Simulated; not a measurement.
# Sb2Be2Na2, PBE with spin-orbit coupling: a self-consistent calculation at fixed positions

Program: an electronic-structure code (development build), plane waves with its own PAW datasets. The cell matches entry 7221254 of the Crystallography Open Database, at 0.986 times its volume per atom.

## Input

Lengths are in Å, energies in eV and positions fractional. Keys for the starting density, mixing and convergence are left out.

```yaml
crystal:
  lattice:
    - [4.124011, 0.0, 0.0]
    - [-2.062006, 3.571499, 0.0]
    - [0.0, 0.0, 9.275044]
  atoms:
    - { symbol: Sb, position: [0.3333, 0.6667, 0.25] }
    - { symbol: Sb, position: [0.6666, 0.3333, 0.75] }
    - { symbol: Be, position: [0.3333, 0.6667, 0.75] }
    - { symbol: Be, position: [0.6666, 0.3333, 0.25] }
    - { symbol: Na, position: [0.0, 0.0, 0.0] }
    - { symbol: Na, position: [0.0, 0.0, 0.5] }
kpoints:
  mp_grid: { grid: [5, 5, 2], shift: [0.0, 0.0, 0.0] }
magnetization:
  noncollinear: true
  spin_orbit: true
scf:
  occupations: { method: fermi_dirac, width: 0.1381 }
hamiltonian:
  pseudopotentials: { kind: paw_fr }
  xc: pbe
basis:
  ecutwfc: 420
```

## Result

- Free energy: -16133.2365 eV per cell, -2688.8727 eV per atom (its zero depends on the PAW datasets)
- Energy extrapolated to zero smearing: -16133.2308 eV per cell
- Valence electrons: 52
- k-points at the start of the run: 18
- Spin: spinor wavefunctions, with every site's spin moment under 0.01 μB

Electrons near each atom are the smooth valence density's integral over a sphere (radii in Å: Sb 1.40, Be 1.31, Na 1.40). The spheres may overlap, only waves up to 11 Å⁻¹ are summed, and the values aren't ionic charges.

| Atom | Electrons |
|---|---|
| Sb 1 | 13.34 |
| Sb 2 | 13.34 |
| Be 3 | 1.89 |
| Be 4 | 1.89 |
| Na 5 | 8.23 |
| Na 6 | 8.23 |

Long-wave Fourier components of the smooth valence density, as its integral over the cell times exp(-iG·r), in electrons:

| h k l | d, Å | Re | Im |
|---|---|---|---|
| 0 0 2 | 4.638 | -10.7 | 0.00 |
| 0 1 0 | 3.571 | 3.15 | 0.00 |
| 1 0 0 | 3.571 | 3.14 | 0.00 |
| 1 -1 0 | 3.571 | 3.14 | 0.00 |
| 0 1 1 | 3.333 | 15.6 | 0.00 |
| 0 1 -1 | 3.333 | -15.6 | 0.00 |
| 1 0 1 | 3.333 | -15.6 | 0.00 |
| 1 0 -1 | 3.333 | 15.6 | 0.00 |
| 1 -1 1 | 3.333 | 15.6 | 0.00 |
| 1 -1 -1 | 3.333 | -15.6 | 0.00 |
| 0 1 2 | 2.830 | 21.9 | 0.00 |
| 0 1 -2 | 2.830 | 21.9 | 0.00 |
| 1 0 2 | 2.830 | 21.9 | 0.00 |
| 1 0 -2 | 2.830 | 21.9 | 0.00 |

This state isn't known to be the ground state.
